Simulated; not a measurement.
# NbPd3, r2SCAN: a self-consistent calculation at fixed positions

Program: an electronic-structure code (development build), plane waves with its own PAW datasets. The cell is a slab in vacuum. It was generated, and needn't be a real material.

## Input

Lengths are in Å, energies in eV and positions fractional. Keys for the starting density, mixing and convergence are left out.

```yaml
crystal:
  lattice:
    - [3.880964, 0.0, 0.0]
    - [1.946082, -4.482299, 0.0]
    - [0.0, 0.0, 19.67619353]
  atoms:
    - { symbol: Nb, position: [0.869955, 0.217624, 0.51835818] }
    - { symbol: Pd, position: [0.586195, 0.799024, 0.56800588] }
    - { symbol: Pd, position: [0.158759, 0.60876, 0.47935643] }
    - { symbol: Pd, position: [0.474366, 0.09531, 0.43199413] }
kpoints:
  mp_grid: { grid: [5, 4, 1], shift: [0.0, 0.5, 0.0] }
magnetization:
  spin_polarized: false
scf:
  occupations: { method: fermi_dirac }
  lower_state_search: "off"
hamiltonian:
  pseudopotentials: { kind: paw }
  xc: r2scan
efield:
  axis: 3
  dipole_correction: true
  amplitude: -0.113
basis:
  ecutwfc: 500
```

## Result

- Free energy: -25517.4742 eV per cell, -6379.3685 eV per atom (its zero depends on the PAW datasets)
- Energy extrapolated to zero smearing: -25517.4010 eV per cell
- Valence electrons: 67
- k-points at the start of the run: 10
- Spin: not polarised

Electrons near each atom are the smooth valence density's integral over a sphere (radii in Å: Nb 1.40, Pd 1.40). The spheres may overlap, only waves up to 11 Å⁻¹ are summed, and the values aren't ionic charges.

| Atom | Electrons |
|---|---|
| Nb 1 | 11.10 |
| Pd 2 | 17.20 |
| Pd 3 | 17.37 |
| Pd 4 | 17.28 |

Long-wave Fourier components of the smooth valence density, as its integral over the cell times exp(-iG·r), in electrons:

| h k l | d, Å | Re | Im |
|---|---|---|---|
| 0 0 1 | 19.676 | -62.7 | -0.82 |
| 0 0 2 | 9.838 | 51.0 | 1.66 |
| 0 0 3 | 6.559 | -34.9 | -2.47 |
| 0 0 4 | 4.919 | 18.0 | 3.20 |
| 0 1 0 | 4.482 | 6.91 | 5.90 |
| 0 1 1 | 4.370 | -12.4 | -6.75 |
| 0 1 -1 | 4.370 | 1.46 | -3.96 |
| 0 1 2 | 4.079 | 13.6 | 6.10 |
| 0 1 -2 | 4.079 | -10.3 | 1.63 |
| 0 0 5 | 3.935 | -3.63 | -3.74 |
| 0 1 3 | 3.701 | -10.1 | -3.96 |
| 0 1 -3 | 3.701 | 17.3 | 0.33 |
| 1 1 0 | 3.563 | -13.6 | 5.91 |
| 1 0 0 | 3.560 | -11.7 | -0.68 |

This state isn't known to be the ground state.
